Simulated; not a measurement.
# Ba2TlO6Mg, PBE: a self-consistent calculation at fixed positions

Program: an electronic-structure code (development build), plane waves with its own PAW datasets. The cell is a known structure type with other elements put in, at an estimated volume. It was generated, and needn't be a real material.

## Input

Lengths are in Å, energies in eV and positions fractional. Keys for the starting density, mixing and convergence are left out.

```yaml
crystal:
  lattice:
    - [0.0, 4.142615, 4.142615]
    - [4.142615, 0.0, 4.142615]
    - [4.142615, 4.142615, 0.0]
  atoms:
    - { symbol: Ba, position: [0.25, 0.25, 0.25] }
    - { symbol: Ba, position: [0.75, 0.75, 0.75] }
    - { symbol: Tl, position: [0.0, 0.0, 0.0] }
    - { symbol: O, position: [0.7575, 0.2425, 0.2425] }
    - { symbol: O, position: [0.2425, 0.7575, 0.2425] }
    - { symbol: O, position: [0.2425, 0.7575, 0.7575] }
    - { symbol: O, position: [0.7575, 0.2425, 0.7575] }
    - { symbol: O, position: [0.2425, 0.2425, 0.7575] }
    - { symbol: O, position: [0.7575, 0.7575, 0.2425] }
    - { symbol: Mg, position: [0.5, 0.5, 0.5] }
kpoints:
  mp_grid: { grid: [4, 4, 4], shift: [0.0, 0.0, 0.0] }
magnetization:
  spin_polarized: false
scf:
  occupations: { method: fermi_dirac, width: 0.0666 }
  lower_state_search: "off"
hamiltonian:
  pseudopotentials: { kind: paw }
  xc: pbe
total_charge: -1
basis:
  ecutwfc: 420
```

## Result

- Free energy: -28662.4534 eV per cell, -2866.2453 eV per atom (its zero depends on the PAW datasets)
- Energy extrapolated to zero smearing: -28662.4181 eV per cell
- Valence electrons: 80
- k-points at the start of the run: 8
- Spin: not polarised

Electrons near each atom are the smooth valence density's integral over a sphere (radii in Å: Ba 1.40, Tl 1.40, O 0.95, Mg 1.40). The spheres may overlap, only waves up to 11 Å⁻¹ are summed, and the values aren't ionic charges.

| Atom | Electrons |
|---|---|
| Ba 1 | 7.42 |
| Ba 2 | 7.42 |
| Tl 3 | 12.30 |
| O 4 | 5.67 |
| O 5 | 5.67 |
| O 6 | 5.67 |
| O 7 | 5.67 |
| O 8 | 5.67 |
| O 9 | 5.67 |
| Mg 10 | 9.44 |

Long-wave Fourier components of the smooth valence density, as its integral over the cell times exp(-iG·r), in electrons:

| h k l | d, Å | Re | Im |
|---|---|---|---|
| 0 0 1 | 4.784 | 2.85 | 0.00 |
| 0 1 0 | 4.784 | 2.85 | 0.00 |
| 1 0 0 | 4.784 | 2.85 | 0.00 |
| 1 1 1 | 4.784 | 2.85 | 0.00 |
| 0 1 1 | 4.143 | 16.6 | 0.00 |
| 1 0 1 | 4.143 | 16.6 | 0.00 |
| 1 1 0 | 4.143 | 16.6 | 0.00 |
| 0 1 -1 | 2.929 | 11.3 | 0.00 |
| 1 0 -1 | 2.929 | 11.3 | 0.00 |
| 1 1 2 | 2.929 | 11.3 | 0.00 |
| 1 2 1 | 2.929 | 11.3 | 0.00 |
| 1 -1 0 | 2.929 | 11.3 | 0.00 |
| 2 1 1 | 2.929 | 11.3 | 0.00 |
| 0 1 2 | 2.498 | -1.35 | 0.00 |

This state isn't known to be the ground state.
